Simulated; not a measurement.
# Pr2Co2BeC, PBE: a self-consistent calculation at fixed positions

Program: an electronic-structure code (development build), plane waves with its own PAW datasets. The cell is a known structure type with other elements put in, then strained and with its atoms displaced. It was generated, and needn't be a real material.

## Input

Lengths are in Å, energies in eV and positions fractional. Keys for the starting density, mixing and convergence are left out.

```yaml
crystal:
  lattice:
    - [-1.943496, 3.032548, 4.37651]
    - [4.025882, 0.017345, 0.052851]
    - [1.969185, 2.925138, -4.290247]
  atoms:
    - { symbol: Pr, position: [0.190203, 0.720563, 0.813068] }
    - { symbol: Pr, position: [0.803461, 0.290889, 0.194042] }
    - { symbol: Co, position: [0.29776, 0.021709, 0.30107] }
    - { symbol: Co, position: [0.703119, 0.964645, 0.743981] }
    - { symbol: Be, position: [0.519453, 0.498563, 0.518781] }
    - { symbol: C, position: [0.019002, 0.946866, 0.038685] }
kpoints:
  mp_grid: { grid: [4, 5, 4], shift: [0.5, 0.5, 0.5] }
magnetization:
  spin_polarized: true
scf:
  occupations: { method: fermi_dirac }
hamiltonian:
  pseudopotentials: { kind: paw }
  xc: pbe
basis:
  ecutwfc: 420
```

## Result

- Free energy: -24465.8045 eV per cell, -4077.6341 eV per atom (its zero depends on the PAW datasets)
- Energy extrapolated to zero smearing: -24465.5880 eV per cell
- Valence electrons: 66
- k-points at the start of the run: 40
- Spin: collinear
- Total spin moment of the cell: about 4.3 μB

Electrons near each atom are the smooth valence density's integral over a sphere (radii in Å: Pr 1.40, Co 1.39, Be 1.31, C 1.06). The spheres may overlap, only waves up to 11 Å⁻¹ are summed, and the values aren't ionic charges. The spin moments are the program's own, from other spheres that don't overlap.

| Atom | Electrons | Spin moment, μB |
|---|---|---|
| Pr 1 | 10.51 | 1.93 |
| Pr 2 | 10.50 | 1.96 |
| Co 3 | 17.38 | -0.06 |
| Co 4 | 17.07 | -0.21 |
| Be 5 | 1.79 | 0.01 |
| C 6 | 4.19 | -0.01 |

Long-wave Fourier components of the smooth valence density, as its integral over the cell times exp(-iG·r), in electrons:

| h k l | d, Å | Re | Im |
|---|---|---|---|
| 1 0 0 | 4.984 | -0.45 | -0.08 |
| 0 0 1 | 4.853 | 3.28 | -0.04 |
| 1 0 -1 | 4.357 | 20.7 | 3.90 |
| 0 1 0 | 3.691 | 25.8 | 2.23 |
| 1 -1 -1 | 3.618 | 22.3 | 1.51 |
| 0 1 1 | 3.347 | -18.8 | 1.86 |
| 1 -1 0 | 3.322 | -12.8 | -1.84 |
| 1 0 1 | 2.978 | -8.21 | 2.19 |
| 1 1 0 | 2.704 | -0.36 | -0.16 |
| 0 1 -1 | 2.649 | 9.81 | 1.09 |
| 2 0 -1 | 2.641 | -15.8 | -1.74 |
| 2 -1 -1 | 2.635 | 2.78 | -0.65 |
| 1 -1 -2 | 2.607 | 2.69 | -0.62 |
| 1 0 -2 | 2.582 | -7.69 | -0.24 |

This state isn't known to be the ground state. An open f shell has many self-consistent states, and a run often ends in a higher one.
